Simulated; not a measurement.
# Zn, r2SCAN: a self-consistent calculation at fixed positions

Program: an electronic-structure code (development build), plane waves with its own PAW datasets. The system is an isolated atom, molecule or cluster in a periodic box.

## Input

Lengths are in Å, energies in eV and positions fractional. Keys for the starting density, mixing and convergence are left out.

```yaml
crystal:
  lattice:
    - [10.129898, 0.0, 0.0]
    - [0.0, 10.630649, 0.0]
    - [0.0, 0.0, 10.424523]
  atoms:
    - { symbol: Zn, position: [0.090579, 0.252162, 0.25422] }
kpoints:
  mp_grid: { grid: [1, 1, 1], shift: [0.0, 0.0, 0.0] }
magnetization:
  spin_polarized: false
scf:
  occupations: { method: fermi_dirac }
  lower_state_search: "off"
hamiltonian:
  pseudopotentials: { kind: paw }
  xc: r2scan
basis:
  ecutwfc: 500
```

## Result

- Free energy: -3324.1994 eV per cell, -3324.1994 eV per atom (its zero depends on the PAW datasets)
- Energy extrapolated to zero smearing: -3324.1994 eV per cell
- Valence electrons: 12
- k-points at the start of the run: 1
- Spin: not polarised

Electrons near each atom are the smooth valence density's integral over a sphere (radii in Å: Zn 1.40). The spheres may overlap, only waves up to 11 Å⁻¹ are summed, and the values aren't ionic charges.

| Atom | Electrons |
|---|---|
| Zn 1 | 10.83 |

Long-wave Fourier components of the smooth valence density, as its integral over the cell times exp(-iG·r), in electrons:

| h k l | d, Å | Re | Im |
|---|---|---|---|
| 0 1 0 | 10.631 | -0.16 | -11.6 |
| 0 0 1 | 10.425 | -0.31 | -11.6 |
| 1 0 0 | 10.130 | 9.71 | -6.21 |
| 0 1 1 | 7.443 | -11.2 | 0.45 |
| 0 1 -1 | 7.443 | 11.2 | 0.14 |
| 1 1 0 | 7.334 | -6.13 | -9.30 |
| 1 -1 0 | 7.334 | 5.88 | 9.47 |
| 1 0 1 | 7.265 | -6.24 | -9.21 |
| 1 0 -1 | 7.265 | 5.74 | 9.53 |
| 1 1 1 | 5.998 | -8.84 | 6.17 |
| 1 1 -1 | 5.998 | 9.15 | -5.69 |
| 1 -1 1 | 5.998 | 9.00 | -5.93 |
| 1 -1 -1 | 5.998 | -9.30 | 5.44 |
| 0 2 0 | 5.315 | -10.5 | 0.28 |

This state isn't known to be the ground state.
